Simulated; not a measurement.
# Rh4Si4, PBE: a self-consistent calculation at fixed positions

Program: an electronic-structure code (development build), plane waves with its own PAW datasets. The cell is strained, with displaced atoms. It was generated, and needn't be a real material.

## Input

Lengths are in Å, energies in eV and positions fractional. Keys for the starting density, mixing and convergence are left out.

```yaml
crystal:
  lattice:
    - [4.666417, 0.055879, 0.088975]
    - [0.055635, 4.691965, 0.040241]
    - [2.302166, 0.070266, 5.035949]
  atoms:
    - { symbol: Rh, position: [0.200785, 0.855665, 0.106446] }
    - { symbol: Rh, position: [0.313074, 0.349526, 0.4044] }
    - { symbol: Rh, position: [0.802375, 0.15801, 0.904661] }
    - { symbol: Rh, position: [0.704022, 0.66202, 0.606802] }
    - { symbol: Si, position: [0.18708, 0.86556, 0.613667] }
    - { symbol: Si, position: [0.302125, 0.360943, 0.892567] }
    - { symbol: Si, position: [0.795345, 0.138435, 0.391821] }
    - { symbol: Si, position: [0.685739, 0.634185, 0.111431] }
kpoints:
  mp_grid: { grid: [4, 4, 4], shift: [0.0, 0.5, 0.5] }
magnetization:
  spin_polarized: false
scf:
  occupations: { method: fermi_dirac }
  lower_state_search: "off"
hamiltonian:
  pseudopotentials: { kind: paw }
  xc: pbe
basis:
  ecutwfc: 420
```

## Result

- Free energy: -28160.2621 eV per cell, -3520.0328 eV per atom (its zero depends on the PAW datasets)
- Energy extrapolated to zero smearing: -28160.2456 eV per cell
- Valence electrons: 84
- k-points at the start of the run: 32
- Spin: not polarised

Electrons near each atom are the smooth valence density's integral over a sphere (radii in Å: Rh 1.40, Si 1.40). The spheres may overlap, only waves up to 11 Å⁻¹ are summed, and the values aren't ionic charges.

| Atom | Electrons |
|---|---|
| Rh 1 | 16.56 |
| Rh 2 | 16.62 |
| Rh 3 | 16.60 |
| Rh 4 | 16.55 |
| Si 5 | 3.72 |
| Si 6 | 3.65 |
| Si 7 | 3.73 |
| Si 8 | 3.76 |

Long-wave Fourier components of the smooth valence density, as its integral over the cell times exp(-iG·r), in electrons:

| h k l | d, Å | Re | Im |
|---|---|---|---|
| 0 0 1 | 4.991 | 0.06 | 0.02 |
| 0 1 0 | 4.691 | 0.74 | -0.22 |
| 1 0 1 | 4.247 | -13.2 | 1.15 |
| 1 0 0 | 4.207 | -0.69 | 0.43 |
| 0 1 1 | 3.447 | 18.4 | -1.60 |
| 0 1 -1 | 3.390 | 19.0 | -0.11 |
| 1 1 1 | 3.194 | 31.3 | -4.04 |
| 1 1 0 | 3.154 | 9.17 | 0.11 |
| 1 -1 0 | 3.110 | 9.48 | -0.85 |
| 1 -1 1 | 3.104 | -31.8 | 0.91 |
| 1 0 2 | 2.725 | -0.35 | -0.69 |
| 1 0 -1 | 2.693 | 29.5 | -0.09 |
| 0 0 2 | 2.495 | 10.9 | -0.75 |
| 1 1 2 | 2.385 | -16.7 | 2.54 |

This state isn't known to be the ground state.
